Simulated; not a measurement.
# N2C3H6, PBE0: a self-consistent calculation at fixed positions

Program: an electronic-structure code (development build), plane waves with its own PAW datasets. The system is an isolated atom, molecule or cluster in a periodic box.

## Input

Lengths are in Å, energies in eV and positions fractional. Keys for the starting density, mixing and convergence are left out.

```yaml
crystal:
  lattice:
    - [11.086898, 0.0, 0.0]
    - [0.0, 12.328725, 0.0]
    - [0.0, 0.0, 12.037498]
  atoms:
    - { symbol: "N", position: [0.622660783, 0.453628787, 0.473485461], spin: 0.2 }
    - { symbol: "N", position: [0.595066379, 0.526979756, 0.407826386], spin: 0.2 }
    - { symbol: C, position: [0.486156109, 0.588605967, 0.414336691], spin: 0.2 }
    - { symbol: C, position: [0.540863391, 0.421348372, 0.565832602], spin: 0.2 }
    - { symbol: C, position: [0.43967425, 0.371646494, 0.538102232], spin: 0.2 }
    - { symbol: H, position: [0.408498648, 0.536179545, 0.398314108] }
    - { symbol: H, position: [0.474257355, 0.63147194, 0.490875807] }
    - { symbol: H, position: [0.487665472, 0.649372804, 0.350013074] }
    - { symbol: H, position: [0.566072579, 0.433502745, 0.649986926] }
    - { symbol: H, position: [0.410481864, 0.363175632, 0.454804772] }
    - { symbol: H, position: [0.377339217, 0.350627196, 0.604913835] }
kpoints:
  mp_grid: { grid: [1, 1, 1], shift: [0, 0, 0] }
magnetization:
  spin_polarized: true
scf:
  occupations: { method: fermi_dirac }
hamiltonian:
  pseudopotentials: { kind: paw }
  xc: pbe0
basis:
  ecutwfc: 420
total_charge: 1
```

## Result

- Free energy: -1607.6238 eV per cell, -146.1476 eV per atom (its zero depends on the PAW datasets)
- Energy extrapolated to zero smearing: -1607.6238 eV per cell
- Valence electrons: 27
- k-points at the start of the run: 1
- Spin: collinear
- Total spin moment of the cell: about 1.0 μB

Electrons near each atom are the smooth valence density's integral over a sphere (radii in Å: N 1.02, C 1.06, H 0.66). The spheres may overlap, only waves up to 11 Å⁻¹ are summed, and the values aren't ionic charges. The spin moments are the program's own, from other spheres that don't overlap.

| Atom | Electrons | Spin moment, μB |
|---|---|---|
| N 1 | 5.36 | 0.18 |
| N 2 | 5.44 | 0.14 |
| C 3 | 4.78 | 0.03 |
| C 4 | 4.64 | 0.03 |
| C 5 | 4.59 | 0.02 |
| H 6 | 0.85 | 0.01 |
| H 7 | 0.88 | 0.00 |
| H 8 | 0.88 | 0.00 |
| H 9 | 0.88 | 0.00 |
| H 10 | 0.90 | 0.00 |
| H 11 | 0.85 | 0.01 |

Long-wave Fourier components of the smooth valence density, as its integral over the cell times exp(-iG·r), in electrons:

| h k l | d, Å | Re | Im |
|---|---|---|---|
| 0 1 0 | 12.329 | -22.4 | -3.29 |
| 0 0 1 | 12.037 | -23.3 | -3.23 |
| 1 0 0 | 11.087 | -22.9 | 3.78 |
| 0 1 1 | 8.613 | 23.1 | 6.50 |
| 0 1 -1 | 8.613 | 15.6 | 0.24 |
| 1 1 0 | 8.244 | 18.6 | -1.88 |
| 1 -1 0 | 8.244 | 19.1 | -6.70 |
| 1 0 1 | 8.155 | 21.1 | -0.66 |
| 1 0 -1 | 8.155 | 18.3 | -5.97 |
| 1 1 1 | 6.802 | -20.7 | -1.52 |
| 1 1 -1 | 6.802 | -11.3 | 3.97 |
| 1 -1 1 | 6.802 | -14.3 | 4.05 |
| 1 -1 -1 | 6.802 | -18.7 | 8.59 |
| 0 2 0 | 6.164 | 11.8 | 4.37 |

This state isn't known to be the ground state.
